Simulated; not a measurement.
# H8Na2Ga2, BLYP: a self-consistent calculation at fixed positions

Program: an electronic-structure code (development build), plane waves with its own PAW datasets. The cell is strained, with displaced atoms. It was generated, and needn't be a real material.

## Input

Lengths are in Å, energies in eV and positions fractional. Keys for the starting density, mixing and convergence are left out.

```yaml
crystal:
  lattice:
    - [3.535673, 3.258202, -0.005212]
    - [3.501486, -3.221016, 0.013036]
    - [-0.007848, 0.01991, -7.055304]
  atoms:
    - { symbol: H, position: [0.167012, 0.20019, 0.746858] }
    - { symbol: H, position: [0.81174, 0.80288, 0.25372] }
    - { symbol: H, position: [0.193221, 0.168629, 0.246128] }
    - { symbol: H, position: [0.804283, 0.826587, 0.745861] }
    - { symbol: H, position: [0.696414, 0.301151, 0.570488] }
    - { symbol: H, position: [0.325002, 0.699632, 0.070984] }
    - { symbol: H, position: [0.313296, 0.678591, 0.432247] }
    - { symbol: H, position: [0.693426, 0.316291, 0.932299] }
    - { symbol: Na, position: [0.354172, 0.64066, 0.749952] }
    - { symbol: Na, position: [0.649401, 0.330384, 0.257707] }
    - { symbol: Ga, position: [0.844288, 0.154341, 0.74405] }
    - { symbol: Ga, position: [0.174277, 0.83641, 0.258149] }
kpoints:
  mp_grid: { grid: [4, 4, 3], shift: [0.5, 0.0, 0.5] }
magnetization:
  spin_polarized: false
scf:
  occupations: { method: fermi_dirac }
  lower_state_search: "off"
hamiltonian:
  pseudopotentials: { kind: paw }
  xc: blyp
basis:
  ecutwfc: 420
```

## Result

- Free energy: -10693.2321 eV per cell, -891.1027 eV per atom (its zero depends on the PAW datasets)
- Energy extrapolated to zero smearing: -10693.2321 eV per cell
- Valence electrons: 52
- k-points at the start of the run: 24
- Spin: not polarised

Electrons near each atom are the smooth valence density's integral over a sphere (radii in Å: H 0.66, Na 1.40, Ga 1.40). The spheres may overlap, only waves up to 11 Å⁻¹ are summed, and the values aren't ionic charges.

| Atom | Electrons |
|---|---|
| H 1 | 0.70 |
| H 2 | 0.65 |
| H 3 | 0.69 |
| H 4 | 0.70 |
| H 5 | 0.72 |
| H 6 | 0.69 |
| H 7 | 0.71 |
| H 8 | 0.68 |
| Na 9 | 8.21 |
| Na 10 | 8.22 |
| Ga 11 | 12.54 |
| Ga 12 | 12.44 |

Long-wave Fourier components of the smooth valence density, as the integral over the cell of the density times exp(-iG·r), in electrons:

| h k l | d, Å | Re | Im |
|---|---|---|---|
| 0 0 1 | 7.055 | -1.48 | 0.01 |
| 1 0 0 | 4.792 | 2.00 | -0.38 |
| 0 1 0 | 4.741 | 3.39 | -0.45 |
| 1 0 1 | 3.969 | -7.80 | 0.90 |
| 1 0 -1 | 3.959 | 7.12 | -1.20 |
| 0 1 -1 | 3.946 | -7.09 | 0.82 |
| 0 1 1 | 3.925 | 6.46 | -0.44 |
| 0 0 2 | 3.528 | -34.7 | 0.83 |
| 1 1 0 | 3.518 | 34.6 | 0.34 |
| 1 -1 0 | 3.239 | -12.0 | 1.41 |
| 1 1 -1 | 3.151 | -0.97 | -0.36 |
| 1 1 1 | 3.146 | -1.29 | -0.12 |
| 1 -1 1 | 2.950 | -27.5 | 2.87 |
| 1 -1 -1 | 2.938 | 28.4 | -2.34 |

This state isn't known to be the ground state.
